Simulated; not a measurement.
# Co4N2, a composed functional: a self-consistent calculation at fixed positions

Program: an electronic-structure code (development build), plane waves with its own PAW datasets. The cell is strained, with displaced atoms. It was generated, and needn't be a real material.

## Input

Lengths are in Å, energies in eV and positions fractional. Keys for the starting density, mixing and convergence are left out.

```yaml
crystal:
  lattice:
    - [2.882261, -0.00434, 0.004081]
    - [-0.007005, 4.659767, -0.035386]
    - [0.006213, -0.033379, 4.390477]
  atoms:
    - { symbol: Co, position: [0.032682, 0.314613, 0.232863] }
    - { symbol: Co, position: [0.476844, 0.176762, 0.787335] }
    - { symbol: Co, position: [0.009913, 0.6345, 0.746404] }
    - { symbol: Co, position: [0.450652, 0.841649, 0.262684] }
    - { symbol: "N", position: [0.993797, 0.987316, 0.984161] }
    - { symbol: "N", position: [0.469084, 0.530358, 0.493985] }
kpoints:
  mp_grid: { grid: [6, 4, 4], shift: [0.5, 0.0, 0.5] }
magnetization:
  spin_polarized: false
scf:
  occupations: { method: gaussian, width: 0.013 }
  lower_state_search: "off"
hamiltonian:
  pseudopotentials: { kind: paw }
  xc: { exchange: r2scan, correlation: pbesol }
basis:
  ecutwfc: 500
```

## Result

- Free energy: -21312.8574 eV per cell, -3552.1429 eV per atom (its zero depends on the PAW datasets)
- Energy extrapolated to zero smearing: -21312.8571 eV per cell
- Valence electrons: 78
- k-points at the start of the run: 48
- Spin: not polarised

Electrons near each atom are the smooth valence density's integral over a sphere (radii in Å: Co 1.39, N 1.02). The spheres may overlap, only waves up to 11 Å⁻¹ are summed, and the values aren't ionic charges.

| Atom | Electrons |
|---|---|
| Co 1 | 17.17 |
| Co 2 | 17.25 |
| Co 3 | 17.46 |
| Co 4 | 17.32 |
| N 5 | 5.11 |
| N 6 | 5.13 |

Long-wave Fourier components of the smooth valence density, as its integral over the cell times exp(-iG·r), in electrons:

| h k l | d, Å | Re | Im |
|---|---|---|---|
| 0 1 0 | 4.659 | -0.98 | -2.28 |
| 0 0 1 | 4.390 | 3.47 | -0.04 |
| 0 1 -1 | 3.220 | 6.63 | -1.05 |
| 0 1 1 | 3.171 | 7.74 | -9.97 |
| 1 0 0 | 2.882 | 0.48 | -9.43 |
| 1 -1 0 | 2.454 | -17.0 | 0.43 |
| 1 1 0 | 2.448 | -17.1 | -1.59 |
| 1 0 1 | 2.413 | 1.13 | 0.81 |
| 1 0 -1 | 2.406 | 7.93 | -0.23 |
| 0 2 0 | 2.330 | -14.7 | -2.16 |
| 0 0 2 | 2.195 | -35.2 | 4.32 |
| 1 -1 1 | 2.152 | 33.1 | -2.79 |
| 1 1 -1 | 2.143 | 32.6 | 5.26 |
| 1 -1 -1 | 2.133 | -32.8 | -2.15 |

This state isn't known to be the ground state.
